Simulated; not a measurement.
# Zn2Ce2, PBE: a self-consistent calculation at fixed positions

Program: an electronic-structure code (development build), plane waves with its own PAW datasets. The cell is a slab in vacuum. It was generated, and needn't be a real material.

## Input

Lengths are in Å, energies in eV and positions fractional. Keys for the starting density, mixing and convergence are left out.

```yaml
crystal:
  lattice:
    - [3.652735, 0.0, 0.0]
    - [-0.026576, 3.597869, 0.0]
    - [0.0, 0.0, 14.9287]
  atoms:
    - { symbol: Zn, position: [0.998345, 0.100169, 0.060816] }
    - { symbol: Zn, position: [0.90364, 0.01978, 0.300279] }
    - { symbol: Ce, position: [0.563068, 0.469526, 0.181899] }
    - { symbol: Ce, position: [0.380158, 0.551875, 0.431489] }
kpoints:
  mp_grid: { grid: [5, 5, 1], shift: [0.0, 0.0, 0.0] }
magnetization:
  spin_polarized: false
scf:
  occupations: { method: fermi_dirac }
  lower_state_search: "off"
hamiltonian:
  pseudopotentials: { kind: paw }
  xc: pbe
basis:
  ecutwfc: 420
```

## Result

- Free energy: -19787.6692 eV per cell, -4946.9173 eV per atom (its zero depends on the PAW datasets)
- Energy extrapolated to zero smearing: -19787.3879 eV per cell
- Valence electrons: 48
- k-points at the start of the run: 13
- Spin: not polarised

Electrons near each atom are the smooth valence density's integral over a sphere (radii in Å: Zn 1.40, Ce 1.40). The spheres may overlap, only waves up to 11 Å⁻¹ are summed, and the values aren't ionic charges.

| Atom | Electrons |
|---|---|
| Zn 1 | 11.05 |
| Zn 2 | 11.31 |
| Ce 3 | 9.42 |
| Ce 4 | 9.33 |

Long-wave Fourier components of the smooth valence density, as its integral over the cell times exp(-iG·r), in electrons:

| h k l | d, Å | Re | Im |
|---|---|---|---|
| 0 0 1 | 14.929 | 1.65 | -30.9 |
| 0 0 2 | 7.464 | -1.10 | -1.01 |
| 0 0 3 | 4.976 | 2.67 | -9.00 |
| 0 0 4 | 3.732 | 1.31 | -5.88 |
| 1 0 0 | 3.653 | 7.05 | 3.78 |
| 0 1 0 | 3.598 | 5.32 | -5.89 |
| 1 0 1 | 3.548 | 13.1 | -1.03 |
| 1 0 -1 | 3.548 | 2.22 | 6.94 |
| 0 1 1 | 3.498 | 3.09 | -10.7 |
| 0 1 -1 | 3.498 | 9.79 | -2.68 |
| 1 0 2 | 3.281 | 2.54 | -8.78 |
| 1 0 -2 | 3.281 | -0.20 | -6.47 |
| 0 1 2 | 3.241 | -6.76 | -0.84 |
| 0 1 -2 | 3.241 | 3.20 | -1.42 |

This state isn't known to be the ground state.
